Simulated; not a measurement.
# CdMgC2O6, PBEsol: a self-consistent calculation at fixed positions

Program: an electronic-structure code (development build), plane waves with its own PAW datasets. The cell is strained, with displaced atoms. It was generated, and needn't be a real material.

## Input

Lengths are in Å, energies in eV and positions fractional. Keys for the starting density, mixing and convergence are left out.

```yaml
crystal:
  lattice:
    - [2.528829, 4.268006, -0.02959]
    - [-2.397243, 4.192035, -0.073926]
    - [0.004527, -2.885242, 5.392346]
  atoms:
    - { symbol: Cd, position: [0.00083, 0.003469, 0.002902] }
    - { symbol: Mg, position: [0.499959, 0.501053, 0.508288] }
    - { symbol: C, position: [0.235881, 0.236373, 0.730514] }
    - { symbol: C, position: [0.760938, 0.755385, 0.269139] }
    - { symbol: O, position: [0.761782, 0.771482, 0.833343] }
    - { symbol: O, position: [0.303693, 0.762651, 0.833278] }
    - { symbol: O, position: [0.766387, 0.303422, 0.832215] }
    - { symbol: O, position: [0.241947, 0.227771, 0.161539] }
    - { symbol: O, position: [0.70038, 0.233278, 0.161901] }
    - { symbol: O, position: [0.244203, 0.691013, 0.163718] }
kpoints:
  mp_grid: { grid: [4, 5, 4], shift: [0.0, 0.0, 0.0] }
magnetization:
  spin_polarized: false
scf:
  occupations: { method: fermi_dirac }
  lower_state_search: "off"
hamiltonian:
  pseudopotentials: { kind: paw }
  xc: pbesol
basis:
  ecutwfc: 420
```

## Result

- Free energy: -13919.3748 eV per cell, -1391.9375 eV per atom (its zero depends on the PAW datasets)
- Energy extrapolated to zero smearing: -13919.2855 eV per cell
- Valence electrons: 74
- k-points at the start of the run: 42
- Spin: not polarised

Electrons near each atom are the smooth valence density's integral over a sphere (radii in Å: Cd 1.40, Mg 1.40, C 1.06, O 0.95). The spheres may overlap, only waves up to 11 Å⁻¹ are summed, and the values aren't ionic charges.

| Atom | Electrons |
|---|---|
| Cd 1 | 22.19 |
| Mg 2 | 8.99 |
| C 3 | 2.75 |
| C 4 | 2.75 |
| O 5 | 5.62 |
| O 6 | 5.57 |
| O 7 | 5.58 |
| O 8 | 5.64 |
| O 9 | 5.60 |
| O 10 | 5.56 |

Long-wave Fourier components of the smooth valence density, as its integral over the cell times exp(-iG·r), in electrons:

| h k l | d, Å | Re | Im |
|---|---|---|---|
| 0 0 1 | 5.356 | 24.6 | 0.40 |
| 1 0 0 | 4.170 | 6.25 | -0.06 |
| 1 1 -1 | 4.114 | 6.52 | -0.48 |
| 0 1 0 | 4.034 | 6.74 | -0.31 |
| 1 0 -1 | 3.795 | 25.6 | 0.18 |
| 0 1 -1 | 3.764 | 25.9 | -0.01 |
| 1 1 0 | 3.704 | 25.8 | -0.68 |
| 1 1 -2 | 2.949 | 15.4 | 1.21 |
| 1 0 1 | 2.945 | 15.0 | -0.51 |
| 0 1 1 | 2.862 | 15.1 | -0.99 |
| 0 0 2 | 2.678 | 3.75 | -1.50 |
| 0 1 -2 | 2.587 | 13.6 | -0.71 |
| 1 0 -2 | 2.573 | 13.5 | -0.77 |
| 1 1 1 | 2.528 | 13.2 | -0.07 |

This state isn't known to be the ground state.
